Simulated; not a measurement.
# PdSn2Li4Ge2Zr, PBE: a self-consistent calculation at fixed positions

Program: an electronic-structure code (development build), plane waves with its own PAW datasets. The cell is a stack of two films. It was generated, and needn't be a real material.

## Input

Lengths are in Å, energies in eV and positions fractional. Keys for the starting density, mixing and convergence are left out.

```yaml
crystal:
  lattice:
    - [4.512151, -0.050907, -0.129451]
    - [2.300162, -4.013998, -0.025904]
    - [-0.29658, -0.102701, 10.425325]
  atoms:
    - { symbol: Pd, position: [0.536461, 0.548342, 0.156764] }
    - { symbol: Sn, position: [0.879324, 0.939429, 0.243356] }
    - { symbol: Sn, position: [0.219512, 0.239901, 0.075038] }
    - { symbol: Li, position: [0.915043, 0.915216, 0.586566] }
    - { symbol: Li, position: [0.554863, 0.539055, 0.735572] }
    - { symbol: Li, position: [0.866201, 0.893983, 0.825641] }
    - { symbol: Li, position: [0.560093, 0.544627, 0.469533] }
    - { symbol: Ge, position: [0.219764, 0.21075, 0.888594] }
    - { symbol: Ge, position: [0.269083, 0.154169, 0.408885] }
    - { symbol: Zr, position: [0.200107, 0.189625, 0.659665] }
kpoints:
  mp_grid: { grid: [5, 5, 2], shift: [0.0, 0.0, 0.0] }
magnetization:
  spin_polarized: false
scf:
  occupations: { method: fermi_dirac }
  lower_state_search: "off"
hamiltonian:
  pseudopotentials: { kind: paw }
  xc: pbe
basis:
  ecutwfc: 420
```

## Result

- Free energy: -32609.0962 eV per cell, -3260.9096 eV per atom (its zero depends on the PAW datasets)
- Energy extrapolated to zero smearing: -32609.0201 eV per cell
- Valence electrons: 98
- k-points at the start of the run: 26
- Spin: not polarised

Electrons near each atom are the smooth valence density's integral over a sphere (radii in Å: Pd 1.40, Sn 1.40, Li 1.40, Ge 1.40, Zr 1.40). The spheres may overlap, only waves up to 11 Å⁻¹ are summed, and the values aren't ionic charges.

| Atom | Electrons |
|---|---|
| Pd 1 | 17.39 |
| Sn 2 | 12.25 |
| Sn 3 | 12.91 |
| Li 4 | 2.99 |
| Li 5 | 2.89 |
| Li 6 | 2.81 |
| Li 7 | 2.76 |
| Ge 8 | 13.92 |
| Ge 9 | 12.82 |
| Zr 10 | 10.24 |

Long-wave Fourier components of the smooth valence density, as its integral over the cell times exp(-iG·r), in electrons:

| h k l | d, Å | Re | Im |
|---|---|---|---|
| 0 0 1 | 10.411 | 10.7 | -16.5 |
| 0 0 2 | 5.205 | -7.91 | -9.42 |
| 0 1 0 | 3.987 | 7.83 | -25.8 |
| 1 1 0 | 3.962 | -14.6 | -13.8 |
| 1 0 0 | 3.885 | -2.08 | -24.6 |
| 1 1 -1 | 3.754 | -4.95 | 11.8 |
| 0 1 1 | 3.749 | -1.23 | -0.97 |
| 1 0 -1 | 3.712 | -12.0 | -10.5 |
| 0 1 -1 | 3.698 | -17.6 | -7.06 |
| 1 1 1 | 3.655 | 3.43 | -14.8 |
| 1 0 1 | 3.571 | 6.38 | 4.73 |
| 0 0 3 | 3.470 | -12.5 | -4.11 |
| 1 1 -2 | 3.216 | -13.7 | 8.46 |
| 1 0 -2 | 3.206 | -10.7 | -23.0 |

This state isn't known to be the ground state.
